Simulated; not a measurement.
# F11NaZr2Ag, r2SCAN: a self-consistent calculation at fixed positions

Program: an electronic-structure code (development build), plane waves with its own PAW datasets. The cell is strained, with displaced atoms. It was generated, and needn't be a real material.

## Input

Lengths are in Å, energies in eV and positions fractional. Keys for the starting density, mixing and convergence are left out.

```yaml
crystal:
  lattice:
    - [7.92617, 0.018329, -0.068544]
    - [-0.65369, 5.794601, -0.075098]
    - [-2.226254, -2.006291, 5.118904]
  atoms:
    - { symbol: F, position: [0.35812, 0.719041, 0.592666] }
    - { symbol: F, position: [0.667728, 0.276091, 0.416336] }
    - { symbol: F, position: [0.009433, 0.355947, 0.354373] }
    - { symbol: F, position: [0.005063, 0.650109, 0.667253] }
    - { symbol: Na, position: [0.982934, 0.981978, 0.99455] }
    - { symbol: F, position: [0.49779, 0.509921, 0.976553] }
    - { symbol: F, position: [0.320008, 0.230272, 0.515302] }
    - { symbol: F, position: [0.696846, 0.781124, 0.482052] }
    - { symbol: Zr, position: [0.216565, 0.495146, 0.729669] }
    - { symbol: Zr, position: [0.776244, 0.49971, 0.272609] }
    - { symbol: F, position: [0.117924, 0.2671, 0.841585] }
    - { symbol: F, position: [0.899884, 0.74554, 0.151229] }
    - { symbol: F, position: [0.712271, 0.197537, 0.932823] }
    - { symbol: F, position: [0.280362, 0.805712, 0.06306] }
    - { symbol: Ag, position: [0.515563, 0.008013, 0.507957] }
kpoints:
  mp_grid: { grid: [3, 4, 4], shift: [0.0, 0.5, 0.0] }
magnetization:
  spin_polarized: false
scf:
  occupations: { method: fermi_dirac }
  lower_state_search: "off"
hamiltonian:
  pseudopotentials: { kind: paw }
  xc: r2scan
basis:
  ecutwfc: 500
```

## Result

- Free energy: -26407.0048 eV per cell, -1760.4670 eV per atom (its zero depends on the PAW datasets)
- Energy extrapolated to zero smearing: -26406.9185 eV per cell
- Valence electrons: 129
- k-points at the start of the run: 24
- Spin: not polarised

Electrons near each atom are the smooth valence density's integral over a sphere (radii in Å: F 0.96, Na 1.40, Zr 1.40, Ag 1.40). The spheres may overlap, only waves up to 11 Å⁻¹ are summed, and the values aren't ionic charges.

| Atom | Electrons |
|---|---|
| F 1 | 6.71 |
| F 2 | 6.74 |
| F 3 | 6.84 |
| F 4 | 6.85 |
| Na 5 | 8.33 |
| F 6 | 6.76 |
| F 7 | 6.72 |
| F 8 | 6.76 |
| Zr 9 | 10.54 |
| Zr 10 | 10.09 |
| F 11 | 6.79 |
| F 12 | 6.74 |
| F 13 | 6.75 |
| F 14 | 6.73 |
| Ag 15 | 17.82 |

Long-wave Fourier components of the smooth valence density, as its integral over the cell times exp(-iG·r), in electrons:

| h k l | d, Å | Re | Im |
|---|---|---|---|
| 1 0 0 | 7.073 | -3.74 | 2.05 |
| 1 0 -1 | 5.399 | -1.60 | -0.04 |
| 0 1 0 | 5.366 | -4.92 | 0.34 |
| 0 0 1 | 5.071 | -15.9 | 3.07 |
| 1 -1 0 | 4.931 | -15.7 | 1.55 |
| 0 1 -1 | 4.672 | -6.24 | 3.97 |
| 1 1 -1 | 4.271 | 56.3 | 0.17 |
| 1 1 0 | 3.826 | -9.94 | 5.05 |
| 2 0 -1 | 3.787 | -12.3 | 0.95 |
| 1 -1 1 | 3.609 | 3.32 | -1.81 |
| 2 0 0 | 3.537 | 4.49 | -1.75 |
| 1 -1 -1 | 3.466 | 38.2 | -1.83 |
| 1 0 1 | 3.462 | 41.2 | -3.07 |
| 2 -1 0 | 3.380 | 34.0 | -3.07 |

This state isn't known to be the ground state.
